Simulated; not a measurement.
# RuTe2, r2SCAN: a self-consistent calculation at fixed positions

Program: an electronic-structure code (development build), plane waves with its own PAW datasets. The cell is a known structure type with other elements put in, at an estimated volume. It was generated, and needn't be a real material.

## Input

Lengths are in Å, energies in eV and positions fractional. Keys for the starting density, mixing and convergence are left out.

```yaml
crystal:
  lattice:
    - [3.87436089, 0.0, 0.0]
    - [-1.93718045, 3.35529731, 0.0]
    - [0.0, 0.0, 5.30893469]
  atoms:
    - { symbol: Ru, position: [0.0, 0.0, 0.0] }
    - { symbol: Te, position: [0.33333, 0.66667, 0.25] }
    - { symbol: Te, position: [0.66667, 0.33333, 0.75] }
kpoints:
  mp_grid: { grid: [5, 5, 4], shift: [0.0, 0.0, 0.5] }
magnetization:
  spin_polarized: false
scf:
  occupations: { method: cold, width: 0.2758 }
  lower_state_search: "off"
hamiltonian:
  pseudopotentials: { kind: paw }
  xc: r2scan
basis:
  ecutwfc: 500
```

## Result

- Free energy: -19880.5248 eV per cell, -6626.8416 eV per atom (its zero depends on the PAW datasets)
- Energy extrapolated to zero smearing: -19880.5245 eV per cell
- Valence electrons: 48
- k-points at the start of the run: 14
- Spin: not polarised

Electrons near each atom are the smooth valence density's integral over a sphere (radii in Å: Ru 1.40, Te 1.40). The spheres may overlap, only waves up to 11 Å⁻¹ are summed, and the values aren't ionic charges.

| Atom | Electrons |
|---|---|
| Ru 1 | 15.48 |
| Te 2 | 14.20 |
| Te 3 | 14.20 |

Long-wave Fourier components of the smooth valence density, as the integral over the cell of the density times exp(-iG·r), in electrons:

| h k l | d, Å | Re | Im |
|---|---|---|---|
| 0 0 1 | 5.309 | 13.5 | 0.00 |
| 1 0 0 | 3.355 | 0.45 | 0.00 |
| 1 -1 0 | 3.355 | 0.45 | 0.00 |
| 0 1 0 | 3.355 | 0.45 | 0.00 |
| 1 0 1 | 2.836 | -6.22 | 0.00 |
| 1 0 -1 | 2.836 | 24.6 | 0.00 |
| 1 -1 1 | 2.836 | 24.6 | 0.00 |
| 1 -1 -1 | 2.836 | -6.22 | 0.00 |
| 0 1 1 | 2.836 | 24.6 | 0.00 |
| 0 1 -1 | 2.836 | -6.22 | 0.00 |
| 0 0 2 | 2.655 | -8.09 | 0.00 |
| 0 1 2 | 2.082 | 12.4 | 0.00 |
| 0 1 -2 | 2.082 | 12.4 | 0.00 |
| 1 0 2 | 2.082 | 12.4 | 0.00 |

This state isn't known to be the ground state.
